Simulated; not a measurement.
# Sc2Au2Si2, PBE: a self-consistent calculation at fixed positions

Program: an electronic-structure code (development build), plane waves with its own PAW datasets. The cell is strained, with displaced atoms. It was generated, and needn't be a real material.

## Input

Lengths are in Å, energies in eV and positions fractional. Keys for the starting density, mixing and convergence are left out.

```yaml
crystal:
  lattice:
    - [4.192045, 0.000344, -0.001901]
    - [-2.095724, 3.627087, 0.004815]
    - [-0.003071, 0.007207, 6.76633]
  atoms:
    - { symbol: Sc, position: [0.002242, 0.010486, 0.5013] }
    - { symbol: Au, position: [0.667602, 0.343643, 0.208492] }
    - { symbol: Au, position: [0.663535, 0.317849, 0.774451] }
    - { symbol: Sc, position: [0.999547, 0.991072, 0.003429] }
    - { symbol: Si, position: [0.329756, 0.664318, 0.295771] }
    - { symbol: Si, position: [0.332323, 0.670879, 0.701496] }
kpoints:
  mp_grid: { grid: [5, 5, 3], shift: [0.5, 0.0, 0.5] }
magnetization:
  spin_polarized: false
scf:
  occupations: { method: fermi_dirac }
  lower_state_search: "off"
hamiltonian:
  pseudopotentials: { kind: paw }
  xc: pbe
basis:
  ecutwfc: 420
```

## Result

- Free energy: -31846.3234 eV per cell, -5307.7206 eV per atom (its zero depends on the PAW datasets)
- Energy extrapolated to zero smearing: -31846.3035 eV per cell
- Valence electrons: 68
- k-points at the start of the run: 38
- Spin: not polarised

Electrons near each atom are the smooth valence density's integral over a sphere (radii in Å: Sc 1.40, Au 1.40, Si 1.40). The spheres may overlap, only waves up to 11 Å⁻¹ are summed, and the values aren't ionic charges.

| Atom | Electrons |
|---|---|
| Sc 1 | 9.66 |
| Au 2 | 18.17 |
| Au 3 | 18.17 |
| Sc 4 | 9.60 |
| Si 5 | 3.60 |
| Si 6 | 3.65 |

Long-wave Fourier components of the smooth valence density, as the integral over the cell of the density times exp(-iG·r), in electrons:

| h k l | d, Å | Re | Im |
|---|---|---|---|
| 0 0 1 | 6.766 | 5.19 | 0.23 |
| 1 0 0 | 3.630 | -0.70 | 20.3 |
| 1 -1 0 | 3.629 | -0.84 | -20.4 |
| 0 1 0 | 3.627 | -0.17 | -20.7 |
| 0 0 2 | 3.383 | -11.9 | -3.00 |
| 1 -1 -1 | 3.201 | -1.51 | -4.10 |
| 0 1 1 | 3.200 | -0.99 | -2.68 |
| 1 0 1 | 3.199 | -2.29 | 4.67 |
| 1 0 -1 | 3.198 | -2.10 | 5.69 |
| 1 -1 1 | 3.196 | -2.71 | -7.44 |
| 0 1 -1 | 3.194 | -3.36 | -5.76 |
| 1 -1 -2 | 2.477 | 21.6 | 14.0 |
| 0 1 2 | 2.477 | 17.9 | 15.5 |
| 1 0 2 | 2.475 | 21.3 | -13.7 |

This state isn't known to be the ground state.
